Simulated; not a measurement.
# BaMo6Cd8, PBE: a self-consistent calculation at fixed positions

Program: an electronic-structure code (development build), plane waves with its own PAW datasets. The cell is a known structure type with other elements put in, at an estimated volume. It was generated, and needn't be a real material.

## Input

Lengths are in Å, energies in eV and positions fractional. Keys for the starting density, mixing and convergence are left out.

```yaml
crystal:
  lattice:
    - [6.938433, 0.0, 0.0]
    - [0.174127, 6.936251, 0.0]
    - [0.174127, 0.169803, 6.934172]
  atoms:
    - { symbol: Ba, position: [0.0, 0.0, 0.0] }
    - { symbol: Mo, position: [0.23479, 0.56589, 0.41741] }
    - { symbol: Mo, position: [0.41741, 0.23479, 0.56589] }
    - { symbol: Mo, position: [0.56589, 0.41741, 0.23479] }
    - { symbol: Mo, position: [0.76521, 0.43411, 0.58259] }
    - { symbol: Mo, position: [0.58259, 0.76521, 0.43411] }
    - { symbol: Mo, position: [0.43411, 0.58259, 0.76521] }
    - { symbol: Cd, position: [0.1233, 0.3907, 0.7365] }
    - { symbol: Cd, position: [0.7365, 0.1233, 0.3907] }
    - { symbol: Cd, position: [0.3907, 0.7365, 0.1233] }
    - { symbol: Cd, position: [0.8767, 0.6093, 0.2635] }
    - { symbol: Cd, position: [0.2635, 0.8767, 0.6093] }
    - { symbol: Cd, position: [0.6093, 0.2635, 0.8767] }
    - { symbol: Cd, position: [0.2512, 0.2512, 0.2512] }
    - { symbol: Cd, position: [0.7488, 0.7488, 0.7488] }
kpoints:
  mp_grid: { grid: [3, 3, 3], shift: [0.5, 0.5, 0.5] }
magnetization:
  spin_polarized: false
scf:
  occupations: { method: fermi_dirac }
  lower_state_search: "off"
hamiltonian:
  pseudopotentials: { kind: paw }
  xc: pbe
basis:
  ecutwfc: 420
```

## Result

- Free energy: -101702.6633 eV per cell, -6780.1776 eV per atom (its zero depends on the PAW datasets)
- Energy extrapolated to zero smearing: -101702.3824 eV per cell
- Valence electrons: 254
- k-points at the start of the run: 6
- Spin: not polarised

Electrons near each atom are the smooth valence density's integral over a sphere (radii in Å: Ba 1.40, Mo 1.40, Cd 1.40). The spheres may overlap, only waves up to 11 Å⁻¹ are summed, and the values aren't ionic charges.

| Atom | Electrons |
|---|---|
| Ba 1 | 7.44 |
| Mo 2 | 12.92 |
| Mo 3 | 12.92 |
| Mo 4 | 12.92 |
| Mo 5 | 12.92 |
| Mo 6 | 12.92 |
| Mo 7 | 12.92 |
| Cd 8 | 19.08 |
| Cd 9 | 19.08 |
| Cd 10 | 19.08 |
| Cd 11 | 19.08 |
| Cd 12 | 19.08 |
| Cd 13 | 19.08 |
| Cd 14 | 19.11 |
| Cd 15 | 19.11 |

Long-wave Fourier components of the smooth valence density, as its integral over the cell times exp(-iG·r), in electrons:

| h k l | d, Å | Re | Im |
|---|---|---|---|
| 0 0 1 | 6.934 | -39.6 | 0.00 |
| 0 1 0 | 6.934 | -39.6 | 0.00 |
| 1 0 0 | 6.934 | -39.6 | 0.00 |
| 0 1 1 | 4.964 | 0.15 | 0.00 |
| 1 0 1 | 4.964 | 0.15 | 0.00 |
| 1 1 0 | 4.964 | 0.15 | 0.00 |
| 0 1 -1 | 4.844 | 3.04 | 0.00 |
| 1 0 -1 | 4.844 | 3.04 | 0.00 |
| 1 -1 0 | 4.844 | 3.04 | 0.00 |
| 1 1 1 | 4.105 | 17.7 | 0.00 |
| 1 1 -1 | 3.971 | 12.7 | 0.00 |
| 1 -1 1 | 3.971 | 12.7 | 0.00 |
| 1 -1 -1 | 3.971 | 12.7 | 0.00 |
| 0 0 2 | 3.467 | -44.0 | 0.00 |

This state isn't known to be the ground state.
